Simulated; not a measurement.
# Se8Ni4Sm4, r2SCAN: a self-consistent calculation at fixed positions

Program: an electronic-structure code (development build), plane waves with its own PAW datasets. The cell is a known structure type with other elements put in, at an estimated volume. It was generated, and needn't be a real material.

## Input

Lengths are in Å, energies in eV and positions fractional. Keys for the starting density, mixing and convergence are left out.

```yaml
crystal:
  lattice:
    - [6.568578, 0.0, 0.0]
    - [0.0, 7.275152, 0.0]
    - [-0.863262, 0.0, 6.915893]
  atoms:
    - { symbol: Se, position: [0.0984, 0.38962, 0.2814] }
    - { symbol: Se, position: [0.9016, 0.88962, 0.2186] }
    - { symbol: Se, position: [0.9016, 0.61038, 0.7186] }
    - { symbol: Se, position: [0.0984, 0.11038, 0.7814] }
    - { symbol: Ni, position: [0.0755, 0.6604, 0.0504] }
    - { symbol: Ni, position: [0.9245, 0.1604, 0.4496] }
    - { symbol: Ni, position: [0.9245, 0.3396, 0.9496] }
    - { symbol: Ni, position: [0.0755, 0.8396, 0.5504] }
    - { symbol: Sm, position: [0.30583, 0.04681, 0.19861] }
    - { symbol: Sm, position: [0.69417, 0.54681, 0.30139] }
    - { symbol: Sm, position: [0.69417, 0.95319, 0.80139] }
    - { symbol: Sm, position: [0.30583, 0.45319, 0.69861] }
    - { symbol: Se, position: [0.5768, 0.27476, 0.9992] }
    - { symbol: Se, position: [0.4232, 0.77476, 0.5008] }
    - { symbol: Se, position: [0.4232, 0.72524, 0.0008] }
    - { symbol: Se, position: [0.5768, 0.22524, 0.4992] }
kpoints:
  mp_grid: { grid: [3, 3, 3], shift: [0.5, 0.0, 0.5] }
magnetization:
  spin_polarized: false
scf:
  occupations: { method: fermi_dirac, width: 0.0574 }
  lower_state_search: standard
hamiltonian:
  pseudopotentials: { kind: paw }
  xc: r2scan
basis:
  ecutwfc: 500
```

## Result

- Free energy: -100238.6741 eV per cell, -6264.9171 eV per atom (its zero depends on the PAW datasets)
- Energy extrapolated to zero smearing: -100238.5126 eV per cell
- Valence electrons: 264
- k-points at the start of the run: 10
- Spin: not polarised

Electrons near each atom are the smooth valence density's integral over a sphere (radii in Å: Se 1.40, Ni 1.38, Sm 1.40). The spheres may overlap, only waves up to 11 Å⁻¹ are summed, and the values aren't ionic charges.

| Atom | Electrons |
|---|---|
| Se 1 | 15.19 |
| Se 2 | 15.19 |
| Se 3 | 15.19 |
| Se 4 | 15.19 |
| Ni 5 | 17.62 |
| Ni 6 | 17.62 |
| Ni 7 | 17.62 |
| Ni 8 | 17.62 |
| Sm 9 | 13.67 |
| Sm 10 | 13.67 |
| Sm 11 | 13.67 |
| Sm 12 | 13.67 |
| Se 13 | 15.25 |
| Se 14 | 15.25 |
| Se 15 | 15.25 |
| Se 16 | 15.25 |

Long-wave Fourier components of the smooth valence density, as its integral over the cell times exp(-iG·r), in electrons:

| h k l | d, Å | Re | Im |
|---|---|---|---|
| 1 0 0 | 6.518 | 36.8 | 0.00 |
| 0 1 1 | 5.013 | -18.0 | 0.00 |
| 0 1 -1 | 5.013 | -18.0 | 0.00 |
| 1 1 0 | 4.855 | 16.5 | 0.00 |
| 1 -1 0 | 4.855 | -16.5 | 0.00 |
| 1 1 -1 | 4.158 | -8.18 | 0.00 |
| 1 -1 -1 | 4.158 | -8.18 | 0.00 |
| 1 1 1 | 3.812 | -28.0 | 0.00 |
| 1 -1 1 | 3.812 | -28.0 | 0.00 |
| 0 2 0 | 3.638 | -29.3 | 0.00 |
| 0 0 2 | 3.458 | 19.2 | 0.00 |
| 2 0 0 | 3.259 | 45.8 | 0.00 |
| 1 0 -2 | 3.224 | 1.68 | 0.00 |
| 0 2 1 | 3.219 | 8.60 | 0.00 |

This state isn't known to be the ground state.
